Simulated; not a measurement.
# S2KCr, a composed functional: a self-consistent calculation at fixed positions

Program: an electronic-structure code (development build), plane waves with its own PAW datasets. The cell is strained, with displaced atoms. It was generated, and needn't be a real material.

## Input

Lengths are in Å, energies in eV and positions fractional. Keys for the starting density, mixing and convergence are left out.

```yaml
crystal:
  lattice:
    - [3.656292, 0.004219, -0.040185]
    - [-1.824493, 3.181067, 0.013777]
    - [-0.080776, -2.136332, 7.189257]
  atoms:
    - { symbol: S, position: [0.285515, 0.519596, 0.832524] }
    - { symbol: S, position: [0.71491, 0.394733, 0.164586] }
    - { symbol: K, position: [0.517539, 0.995586, 0.478174] }
    - { symbol: Cr, position: [0.00851, 0.006198, 0.988386], spin: 3.0 }
kpoints:
  mp_grid: { grid: [4, 4, 2], shift: [0, 0, 0] }
magnetization:
  spin_polarized: true
scf:
  occupations: { method: fermi_dirac }
hamiltonian:
  pseudopotentials: { kind: paw }
  xc:
    exchange: pbe
    correlation: pbe
    exx: { coeff: 0.373, omega: 0.135 }
basis:
  ecutwfc: 420
```

## Result

The hybrid ran on the mesh above. Its free energy and density were then corrected to a 6×6×3 mesh, by adding the change that a PBE run showed between the two meshes.

- Free energy: -6726.0387 eV per cell, -1681.5097 eV per atom (its zero depends on the PAW datasets)
- Valence electrons: 35
- k-points at the start of the run: 20
- Spin: collinear
- Total spin moment of the cell: about 3.0 μB

Electrons near each atom are the smooth valence density's integral over a sphere (radii in Å: S 1.32, K 1.40, Cr 1.40). The spheres may overlap, only waves up to 11 Å⁻¹ are summed, and the values aren't ionic charges. The spin moments are the program's own, from other spheres that don't overlap.

| Atom | Electrons | Spin moment, μB |
|---|---|---|
| S 1 | 5.51 | -0.09 |
| S 2 | 5.48 | -0.09 |
| K 3 | 7.86 | 0.00 |
| Cr 4 | 13.32 | 2.81 |

Long-wave Fourier components of the smooth valence density, as its integral over the cell times exp(-iG·r), in electrons:

| h k l | d, Å | Re | Im |
|---|---|---|---|
| 0 0 1 | 7.184 | 10.4 | -0.10 |
| 0 0 2 | 3.592 | 12.2 | 2.98 |
| 0 1 -1 | 3.151 | 3.50 | -0.68 |
| 1 -1 0 | 3.141 | 3.38 | 0.84 |
| 1 0 0 | 3.130 | 3.05 | 0.07 |
| 1 0 -1 | 3.061 | 8.99 | -2.41 |
| 0 1 0 | 3.050 | 9.57 | -1.62 |
| 1 -1 1 | 3.025 | 9.47 | 1.90 |
| 1 -1 -1 | 2.751 | 16.6 | -2.98 |
| 0 1 -2 | 2.745 | 16.6 | -1.85 |
| 1 0 1 | 2.709 | 16.5 | 0.31 |
| 1 0 -2 | 2.581 | 1.31 | 0.00 |
| 0 1 1 | 2.556 | 1.18 | -1.29 |
| 1 -1 2 | 2.532 | 1.20 | 1.27 |

This state isn't known to be the ground state.
